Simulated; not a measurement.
# LuSb4O6Br, PBE: a self-consistent calculation at fixed positions

Program: an electronic-structure code (development build), plane waves with its own PAW datasets. The cell is a known structure type with other elements put in, then strained and with its atoms displaced. It was generated, and needn't be a real material.

## Input

Lengths are in Å, energies in eV and positions fractional. Keys for the starting density, mixing and convergence are left out.

```yaml
crystal:
  lattice:
    - [5.343151, -0.070561, 0.013409]
    - [-2.732683, 4.648856, 0.053693]
    - [0.022842, 0.118801, 9.061119]
  atoms:
    - { symbol: Lu, position: [0.983901, 0.985655, 0.502056] }
    - { symbol: Sb, position: [0.333203, 0.689812, 0.208104] }
    - { symbol: Sb, position: [0.670749, 0.32942, 0.22382] }
    - { symbol: Sb, position: [0.366768, 0.690455, 0.774896] }
    - { symbol: Sb, position: [0.68068, 0.342823, 0.78608] }
    - { symbol: O, position: [0.521162, 0.997599, 0.327626] }
    - { symbol: O, position: [0.497678, 0.475025, 0.313546] }
    - { symbol: O, position: [0.002933, 0.506702, 0.317411] }
    - { symbol: O, position: [0.972499, 0.490577, 0.684866] }
    - { symbol: O, position: [0.51014, 0.51672, 0.687205] }
    - { symbol: O, position: [0.514205, 0.000455, 0.678449] }
    - { symbol: Br, position: [0.005333, 0.00469, 0.005636] }
kpoints:
  mp_grid: { grid: [4, 4, 2], shift: [0.0, 0.0, 0.5] }
magnetization:
  spin_polarized: false
scf:
  occupations: { method: fermi_dirac }
  lower_state_search: "off"
hamiltonian:
  pseudopotentials: { kind: paw }
  xc: pbe
basis:
  ecutwfc: 420
```

## Result

- Free energy: -46843.7989 eV per cell, -3903.6499 eV per atom (its zero depends on the PAW datasets)
- Energy extrapolated to zero smearing: -46843.7442 eV per cell
- Valence electrons: 128
- k-points at the start of the run: 16
- Spin: not polarised

Electrons near each atom are the smooth valence density's integral over a sphere (radii in Å: Lu 1.40, Sb 1.40, O 0.95, Br 1.40). The spheres may overlap, only waves up to 11 Å⁻¹ are summed, and the values aren't ionic charges.

| Atom | Electrons |
|---|---|
| Lu 1 | 22.53 |
| Sb 2 | 14.09 |
| Sb 3 | 15.00 |
| Sb 4 | 14.96 |
| Sb 5 | 14.92 |
| O 6 | 6.00 |
| O 7 | 5.96 |
| O 8 | 6.04 |
| O 9 | 6.10 |
| O 10 | 6.07 |
| O 11 | 6.08 |
| Br 12 | 6.03 |

Long-wave Fourier components of the smooth valence density, as its integral over the cell times exp(-iG·r), in electrons:

| h k l | d, Å | Re | Im |
|---|---|---|---|
| 0 0 1 | 9.059 | -20.3 | 0.36 |
| 1 -1 0 | 4.676 | -9.66 | -0.01 |
| 0 1 0 | 4.611 | -5.36 | 3.01 |
| 1 0 0 | 4.570 | -8.97 | 6.20 |
| 0 0 2 | 4.529 | -37.0 | -1.37 |
| 1 -1 -1 | 4.170 | -13.9 | -2.15 |
| 0 1 1 | 4.154 | -17.3 | -1.85 |
| 1 -1 1 | 4.141 | -17.1 | 1.83 |
| 1 0 1 | 4.110 | -17.7 | -4.31 |
| 0 1 -1 | 4.066 | -14.2 | -0.60 |
| 1 0 -1 | 4.051 | -13.0 | -1.69 |
| 0 1 2 | 3.275 | 46.3 | -0.04 |
| 1 -1 -2 | 3.267 | 42.4 | 0.44 |
| 1 0 2 | 3.246 | 42.2 | -2.07 |

This state isn't known to be the ground state.
